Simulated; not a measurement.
# O6Ti2B2, r2SCAN: a self-consistent calculation at fixed positions

Program: an electronic-structure code (development build), plane waves with its own PAW datasets. The cell is a slab in vacuum. It was generated, and needn't be a real material.

## Input

Lengths are in Å, energies in eV and positions fractional. Keys for the starting density, mixing and convergence are left out.

```yaml
crystal:
  lattice:
    - [4.763946, 0.0, 0.0]
    - [2.433438, -4.132982, 0.0]
    - [0.0, 0.0, 16.158177]
  atoms:
    - { symbol: O, position: [0.053969, 0.763289, 0.195084] }
    - { symbol: O, position: [0.723261, 0.358203, 0.204374] }
    - { symbol: O, position: [0.281892, 0.059172, 0.187489] }
    - { symbol: O, position: [0.73557, 0.996315, 0.037134] }
    - { symbol: O, position: [0.001777, 0.43356, 0.042249] }
    - { symbol: O, position: [0.411424, 0.745753, 0.042203] }
    - { symbol: Ti, position: [0.671727, 0.733756, 0.268423] }
    - { symbol: Ti, position: [0.334122, 0.389628, 0.118606] }
    - { symbol: B, position: [0.008016, 0.033922, 0.199269] }
    - { symbol: B, position: [0.732005, 0.713208, 0.03209] }
kpoints:
  mp_grid: { grid: [5, 4, 1], shift: [0.5, 0.0, 0.0] }
magnetization:
  spin_polarized: false
scf:
  occupations: { method: fermi_dirac }
  lower_state_search: "off"
hamiltonian:
  pseudopotentials: { kind: paw }
  xc: r2scan
basis:
  ecutwfc: 500
```

## Result

- Free energy: -8736.2915 eV per cell, -873.6291 eV per atom (its zero depends on the PAW datasets)
- Energy extrapolated to zero smearing: -8736.1425 eV per cell
- Valence electrons: 66
- k-points at the start of the run: 11
- Spin: not polarised

Electrons near each atom are the smooth valence density's integral over a sphere (radii in Å: O 0.95, Ti 1.40, B 1.15). The spheres may overlap, only waves up to 11 Å⁻¹ are summed, and the values aren't ionic charges.

| Atom | Electrons |
|---|---|
| O 1 | 6.09 |
| O 2 | 5.84 |
| O 3 | 5.90 |
| O 4 | 5.76 |
| O 5 | 5.88 |
| O 6 | 5.67 |
| Ti 7 | 10.68 |
| Ti 8 | 10.92 |
| B 9 | 5.85 |
| B 10 | 5.27 |

Long-wave Fourier components of the smooth valence density, as its integral over the cell times exp(-iG·r), in electrons:

| h k l | d, Å | Re | Im |
|---|---|---|---|
| 0 0 1 | 16.158 | 34.4 | -44.0 |
| 0 0 2 | 8.079 | -7.38 | -30.3 |
| 0 0 3 | 5.386 | -4.71 | -1.45 |
| 1 1 0 | 4.150 | -7.13 | -0.87 |
| 0 1 0 | 4.133 | -3.85 | 6.92 |
| 1 0 0 | 4.105 | -3.71 | 2.40 |
| 0 0 4 | 4.040 | 12.3 | -3.00 |
| 1 1 1 | 4.019 | -4.85 | 7.92 |
| 1 1 -1 | 4.019 | -0.45 | 0.42 |
| 0 1 1 | 4.004 | 1.89 | 1.63 |
| 0 1 -1 | 4.004 | -8.05 | -2.78 |
| 1 0 1 | 3.979 | 0.81 | -0.92 |
| 1 0 -1 | 3.979 | -2.88 | -6.04 |
| 1 1 2 | 3.691 | 5.06 | 4.73 |

This state isn't known to be the ground state.
